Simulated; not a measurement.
# K4OBr2, PBE: a self-consistent calculation at fixed positions

Program: an electronic-structure code (development build), plane waves with its own PAW datasets. The cell is strained, with displaced atoms. It was generated, and needn't be a real material.

## Input

Lengths are in Å, energies in eV and positions fractional. Keys for the starting density, mixing and convergence are left out.

```yaml
crystal:
  lattice:
    - [-0.024646, 5.232815, -0.057756]
    - [5.168379, -0.024646, 0.040251]
    - [2.507218, 2.696848, -8.426051]
  atoms:
    - { symbol: K, position: [0.514321, 0.004358, 0.990351] }
    - { symbol: K, position: [0.99997, 0.512421, 0.005841] }
    - { symbol: K, position: [0.155094, 0.148163, 0.692301] }
    - { symbol: K, position: [0.844374, 0.851509, 0.304493] }
    - { symbol: O, position: [0.013855, 0.003999, 0.006764] }
    - { symbol: Br, position: [0.364667, 0.351201, 0.281326] }
    - { symbol: Br, position: [0.653282, 0.626024, 0.699571] }
kpoints:
  mp_grid: { grid: [4, 4, 2], shift: [0.5, 0.0, 0.5] }
magnetization:
  spin_polarized: false
scf:
  occupations: { method: fermi_dirac }
  lower_state_search: "off"
hamiltonian:
  pseudopotentials: { kind: paw }
  xc: pbe
basis:
  ecutwfc: 420
```

## Result

- Free energy: -12292.6523 eV per cell, -1756.0932 eV per atom (its zero depends on the PAW datasets)
- Energy extrapolated to zero smearing: -12292.6520 eV per cell
- Valence electrons: 56
- k-points at the start of the run: 16
- Spin: not polarised

Electrons near each atom are the smooth valence density's integral over a sphere (radii in Å: K 1.40, O 0.95, Br 1.40). The spheres may overlap, only waves up to 11 Å⁻¹ are summed, and the values aren't ionic charges.

| Atom | Electrons |
|---|---|
| K 1 | 7.89 |
| K 2 | 7.90 |
| K 3 | 7.83 |
| K 4 | 7.86 |
| O 5 | 5.56 |
| Br 6 | 6.08 |
| Br 7 | 6.08 |

Long-wave Fourier components of the smooth valence density, as its integral over the cell times exp(-iG·r), in electrons:

| h k l | d, Å | Re | Im |
|---|---|---|---|
| 0 0 1 | 8.415 | 13.6 | -0.34 |
| 1 0 1 | 5.027 | 7.61 | -0.75 |
| 1 0 0 | 4.965 | 7.22 | 0.50 |
| 0 1 0 | 4.962 | 7.38 | -0.28 |
| 0 1 1 | 4.919 | 7.61 | -0.10 |
| 0 0 2 | 4.207 | 0.76 | -1.30 |
| 1 0 2 | 3.869 | 1.43 | -1.32 |
| 0 1 -1 | 3.830 | 1.30 | -0.01 |
| 1 0 -1 | 3.785 | 1.28 | 0.10 |
| 0 1 2 | 3.772 | 1.26 | 2.12 |
| 1 -1 0 | 3.694 | 13.3 | -1.43 |
| 1 1 1 | 3.660 | 13.2 | 0.94 |
| 1 -1 1 | 3.416 | -11.2 | -0.68 |
| 1 1 2 | 3.362 | -12.3 | -0.55 |

This state isn't known to be the ground state.
